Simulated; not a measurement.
# TeNi2O6, r2SCAN: a self-consistent calculation at fixed positions

Program: an electronic-structure code (development build), plane waves with its own PAW datasets. The cell is a crystal's, with a point defect. It was generated, and needn't be a real material.

## Input

Lengths are in Å, energies in eV and positions fractional. Keys for the starting density, mixing and convergence are left out.

```yaml
crystal:
  lattice:
    - [2.508024, 4.549969, -0.003327]
    - [-2.436104, 4.508446, -0.071105]
    - [-2.399194, 1.450369, 4.721093]
  atoms:
    - { symbol: Te, position: [0.684483, 0.620927, 0.088078] }
    - { symbol: Ni, position: [0.522326, 0.031029, 0.515736] }
    - { symbol: Ni, position: [0.199775, 0.56085, 0.594686] }
    - { symbol: O, position: [0.896984, 0.503987, 0.847144] }
    - { symbol: O, position: [0.650071, 0.987385, 0.86749] }
    - { symbol: O, position: [0.231537, 0.781729, 0.819081] }
    - { symbol: O, position: [0.439956, 0.700227, 0.328016] }
    - { symbol: O, position: [0.850325, 0.108136, 0.360008] }
    - { symbol: O, position: [0.123517, 0.469061, 0.341629] }
kpoints:
  mp_grid: { grid: [4, 5, 4], shift: [0.5, 0.0, 0.5] }
magnetization:
  spin_polarized: false
scf:
  occupations: { method: methfessel_paxton, width: 0.0555 }
  lower_state_search: "off"
hamiltonian:
  pseudopotentials: { kind: paw }
  xc: r2scan
basis:
  ecutwfc: 500
```

## Result

- Free energy: -22082.0911 eV per cell, -2453.5657 eV per atom (its zero depends on the PAW datasets)
- Energy extrapolated to zero smearing: -22082.0916 eV per cell
- Valence electrons: 88
- k-points at the start of the run: 40
- Spin: not polarised

Electrons near each atom are the smooth valence density's integral over a sphere (radii in Å: Te 1.40, Ni 1.38, O 0.95). The spheres may overlap, only waves up to 11 Å⁻¹ are summed, and the values aren't ionic charges.

| Atom | Electrons |
|---|---|
| Te 1 | 15.77 |
| Ni 2 | 17.75 |
| Ni 3 | 17.91 |
| O 4 | 5.78 |
| O 5 | 5.97 |
| O 6 | 5.41 |
| O 7 | 5.72 |
| O 8 | 5.60 |
| O 9 | 5.69 |

Long-wave Fourier components of the smooth valence density, as its integral over the cell times exp(-iG·r), in electrons:

| h k l | d, Å | Re | Im |
|---|---|---|---|
| 0 0 1 | 4.766 | -18.1 | 3.88 |
| 1 1 0 | 4.338 | -15.6 | 10.0 |
| 1 0 0 | 4.197 | -11.2 | -0.96 |
| 0 1 1 | 4.090 | -10.9 | 8.62 |
| 1 1 1 | 3.797 | -8.94 | -28.5 |
| 0 1 0 | 3.742 | -8.47 | 15.9 |
| 1 0 -1 | 3.702 | -4.17 | 16.4 |
| 1 1 -1 | 2.829 | 17.0 | -18.8 |
| 1 0 1 | 2.788 | 14.3 | 20.5 |
| 0 1 2 | 2.710 | 13.0 | 10.9 |
| 2 1 0 | 2.596 | 26.4 | -4.23 |
| 1 2 1 | 2.557 | 17.0 | -2.99 |
| 1 -1 -1 | 2.471 | 18.6 | -0.86 |
| 0 1 -1 | 2.417 | -3.36 | 5.06 |

This state isn't known to be the ground state.
